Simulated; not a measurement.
# In8Ag15, r2SCAN: a self-consistent calculation at fixed positions

Program: an electronic-structure code (development build), plane waves with its own PAW datasets. The cell is a crystal's, with a point defect. It was generated, and needn't be a real material.

## Input

Lengths are in Å, energies in eV and positions fractional. Keys for the starting density, mixing and convergence are left out.

```yaml
crystal:
  lattice:
    - [1.723431, 3.113669, -6.267391]
    - [-3.566236, 6.207862, -0.044165]
    - [8.928614, 3.067253, 6.334044]
  atoms:
    - { symbol: In, position: [0.000563, 0.992989, 0.991323] }
    - { symbol: In, position: [0.995816, 0.517818, 0.983864] }
    - { symbol: In, position: [0.246344, 0.235586, 0.259351] }
    - { symbol: In, position: [0.245991, 0.750138, 0.242106] }
    - { symbol: In, position: [0.484976, 0.018804, 0.491704] }
    - { symbol: In, position: [0.486688, 0.48995, 0.482383] }
    - { symbol: In, position: [0.722028, 0.24243, 0.757472] }
    - { symbol: In, position: [0.747391, 0.767151, 0.755497] }
    - { symbol: Ag, position: [0.164931, 0.063966, 0.397444] }
    - { symbol: Ag, position: [0.156367, 0.572567, 0.377466] }
    - { symbol: Ag, position: [0.40823, 0.322236, 0.641425] }
    - { symbol: Ag, position: [0.38649, 0.813639, 0.633963] }
    - { symbol: Ag, position: [0.633726, 0.035649, 0.897897] }
    - { symbol: Ag, position: [0.641577, 0.574773, 0.896884] }
    - { symbol: Ag, position: [0.886656, 0.336194, 0.151222] }
    - { symbol: Ag, position: [0.885478, 0.814028, 0.140963] }
    - { symbol: Ag, position: [0.091177, 0.205945, 0.872689] }
    - { symbol: Ag, position: [0.079926, 0.690523, 0.84753] }
    - { symbol: Ag, position: [0.372319, 0.938181, 0.105333] }
    - { symbol: Ag, position: [0.600591, 0.182437, 0.373641] }
    - { symbol: Ag, position: [0.597917, 0.704765, 0.348828] }
    - { symbol: Ag, position: [0.885345, 0.415216, 0.605233] }
    - { symbol: Ag, position: [0.84598, 0.924521, 0.611686] }
kpoints:
  mp_grid: { grid: [3, 3, 2], shift: [0.0, 0.0, 0.5] }
magnetization:
  spin_polarized: false
scf:
  occupations: { method: fermi_dirac }
  lower_state_search: "off"
hamiltonian:
  pseudopotentials: { kind: paw }
  xc: r2scan
basis:
  ecutwfc: 500
```

## Result

- Free energy: -158935.2270 eV per cell, -6910.2273 eV per atom (its zero depends on the PAW datasets)
- Energy extrapolated to zero smearing: -158935.0894 eV per cell
- Valence electrons: 389
- k-points at the start of the run: 9
- Spin: not polarised

Electrons near each atom are the smooth valence density's integral over a sphere (radii in Å: In 1.40, Ag 1.40). The spheres may overlap, only waves up to 11 Å⁻¹ are summed, and the values aren't ionic charges.

| Atom | Electrons |
|---|---|
| In 1 | 11.77 |
| In 2 | 11.88 |
| In 3 | 11.80 |
| In 4 | 11.76 |
| In 5 | 12.08 |
| In 6 | 11.88 |
| In 7 | 11.78 |
| In 8 | 11.97 |
| Ag 9 | 18.35 |
| Ag 10 | 18.29 |
| Ag 11 | 18.26 |
| Ag 12 | 18.06 |
| Ag 13 | 18.21 |
| Ag 14 | 18.14 |
| Ag 15 | 17.99 |
| Ag 16 | 18.10 |
| Ag 17 | 18.24 |
| Ag 18 | 18.35 |
| Ag 19 | 18.08 |
| Ag 20 | 18.38 |
| Ag 21 | 18.11 |
| Ag 22 | 17.93 |
| Ag 23 | 18.15 |

Long-wave Fourier components of the smooth valence density, as the integral over the cell of the density times exp(-iG·r), in electrons:

| h k l | d, Å | Re | Im |
|---|---|---|---|
| 0 0 1 | 11.102 | -13.3 | 8.99 |
| 1 0 0 | 6.884 | 5.36 | 12.9 |
| 0 1 0 | 6.862 | 18.9 | 12.1 |
| 1 0 -1 | 6.272 | 96.8 | 19.9 |
| 0 1 -1 | 6.177 | 4.80 | 21.4 |
| 1 1 0 | 5.571 | -18.1 | -9.73 |
| 0 0 2 | 5.551 | -0.82 | 24.5 |
| 0 1 1 | 5.547 | 13.2 | 5.52 |
| 1 0 1 | 5.504 | 14.6 | 18.7 |
| 1 1 -1 | 5.472 | 7.47 | -17.9 |
| 1 0 -2 | 4.665 | -15.7 | 10.2 |
| 1 1 1 | 4.599 | -25.8 | -12.8 |
| 0 1 -2 | 4.593 | 3.43 | 5.60 |
| 1 1 -2 | 4.437 | 11.4 | -5.33 |

This state isn't known to be the ground state.
